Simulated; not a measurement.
# Cr2Cl4, r2SCAN: a self-consistent calculation at fixed positions

Program: an electronic-structure code (development build), plane waves with its own PAW datasets. The cell matches entry 2310476 of the Crystallography Open Database, at 0.976 times its volume per atom.

## Input

Lengths are in Å, energies in eV and positions fractional. Keys for the starting density, mixing and convergence are left out.

```yaml
crystal:
  lattice:
    - [6.56745519, 0.0, 0.0]
    - [0.0, 5.90882504, 0.0]
    - [0.0, 0.0, 3.45185683]
  atoms:
    - { symbol: Cr, position: [0.0, 0.0, 0.0] }
    - { symbol: Cr, position: [0.5, 0.5, 0.5] }
    - { symbol: Cl, position: [0.359, 0.27, 0.0] }
    - { symbol: Cl, position: [0.641, 0.73, 0.0] }
    - { symbol: Cl, position: [0.859, 0.23, 0.5] }
    - { symbol: Cl, position: [0.141, 0.77, 0.5] }
kpoints:
  mp_grid: { grid: [3, 3, 5], shift: [0.0, 0.0, 0.0] }
magnetization:
  spin_polarized: false
scf:
  occupations: { method: fermi_dirac }
  lower_state_search: "off"
hamiltonian:
  pseudopotentials: { kind: paw }
  xc: r2scan
basis:
  ecutwfc: 500
```

## Result

- Free energy: -11102.0206 eV per cell, -1850.3368 eV per atom (its zero depends on the PAW datasets)
- Energy extrapolated to zero smearing: -11101.8222 eV per cell
- Valence electrons: 56
- k-points at the start of the run: 12
- Spin: not polarised

Electrons near each atom are the smooth valence density's integral over a sphere (radii in Å: Cr 1.40, Cl 1.28). The spheres may overlap, only waves up to 11 Å⁻¹ are summed, and the values aren't ionic charges.

| Atom | Electrons |
|---|---|
| Cr 1 | 13.07 |
| Cr 2 | 13.07 |
| Cl 3 | 6.27 |
| Cl 4 | 6.27 |
| Cl 5 | 6.27 |
| Cl 6 | 6.27 |

Long-wave Fourier components of the smooth valence density, as its integral over the cell times exp(-iG·r), in electrons:

| h k l | d, Å | Re | Im |
|---|---|---|---|
| 1 1 0 | 4.393 | 24.0 | 0.00 |
| 1 -1 0 | 4.393 | 24.0 | 0.00 |
| 2 0 0 | 3.284 | 16.7 | 0.00 |
| 1 0 1 | 3.055 | 9.71 | 0.00 |
| 1 0 -1 | 3.055 | 9.71 | 0.00 |
| 0 1 1 | 2.981 | 16.7 | 0.00 |
| 0 1 -1 | 2.981 | 16.7 | 0.00 |
| 0 2 0 | 2.954 | 5.37 | 0.00 |
| 2 1 0 | 2.870 | 12.7 | 0.00 |
| 2 -1 0 | 2.870 | -12.7 | 0.00 |
| 1 1 1 | 2.714 | -9.07 | 0.00 |
| 1 1 -1 | 2.714 | -9.07 | 0.00 |
| 1 -1 1 | 2.714 | 9.07 | 0.00 |
| 1 -1 -1 | 2.714 | 9.07 | 0.00 |

This state isn't known to be the ground state.
